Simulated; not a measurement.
# Mn4Tb2, PBE: a self-consistent calculation at fixed positions

Program: an electronic-structure code (development build), plane waves with its own PAW datasets. The cell matches entry 1539369 of the Crystallography Open Database, at 0.985 times its volume per atom.

## Input

Lengths are in Å, energies in eV and positions fractional. Keys for the starting density, mixing and convergence are left out.

```yaml
crystal:
  lattice:
    - [0.0, 3.806329, 3.806329]
    - [3.806329, 0.0, 3.806329]
    - [3.806329, 3.806329, 0.0]
  atoms:
    - { symbol: Mn, position: [0.625, 0.625, 0.625] }
    - { symbol: Mn, position: [0.125, 0.625, 0.625] }
    - { symbol: Mn, position: [0.625, 0.625, 0.125] }
    - { symbol: Mn, position: [0.625, 0.125, 0.625] }
    - { symbol: Tb, position: [0.0, 0.0, 0.0] }
    - { symbol: Tb, position: [0.25, 0.25, 0.25] }
kpoints:
  mp_grid: { grid: [4, 4, 4], shift: [0.0, 0.0, 0.0] }
magnetization:
  spin_polarized: false
scf:
  occupations: { method: fermi_dirac }
  lower_state_search: "off"
hamiltonian:
  pseudopotentials: { kind: paw }
  xc: pbe
basis:
  ecutwfc: 420
```

## Result

- Free energy: -35470.5574 eV per cell, -5911.7596 eV per atom (its zero depends on the PAW datasets)
- Energy extrapolated to zero smearing: -35469.6868 eV per cell
- Valence electrons: 98
- k-points at the start of the run: 8
- Spin: not polarised

Electrons near each atom are the smooth valence density's integral over a sphere (radii in Å: Mn 1.40, Tb 1.40). The spheres may overlap, only waves up to 11 Å⁻¹ are summed, and the values aren't ionic charges.

| Atom | Electrons |
|---|---|
| Mn 1 | 14.40 |
| Mn 2 | 14.40 |
| Mn 3 | 14.40 |
| Mn 4 | 14.40 |
| Tb 5 | 16.94 |
| Tb 6 | 16.94 |

Long-wave Fourier components of the smooth valence density, as its integral over the cell times exp(-iG·r), in electrons:

| h k l | d, Å | Re | Im |
|---|---|---|---|
| 0 0 1 | 4.395 | -2.99 | 2.99 |
| 0 1 0 | 4.395 | -2.99 | 2.99 |
| 1 0 0 | 4.395 | -2.99 | 2.99 |
| 1 1 1 | 4.395 | -2.99 | -2.99 |
| 1 2 1 | 2.692 | 21.2 | 0.00 |
| 2 1 1 | 2.692 | 21.2 | 0.00 |
| 0 1 -1 | 2.692 | 21.2 | 0.00 |
| 1 0 -1 | 2.692 | 21.2 | 0.00 |
| 1 1 2 | 2.692 | 21.2 | 0.00 |
| 1 -1 0 | 2.692 | 21.2 | 0.00 |
| 0 1 2 | 2.295 | 21.1 | 21.1 |
| 0 2 1 | 2.295 | 21.1 | 21.1 |
| 1 0 2 | 2.295 | 21.1 | 21.1 |
| 1 1 -1 | 2.295 | 21.1 | -21.1 |

This state isn't known to be the ground state.
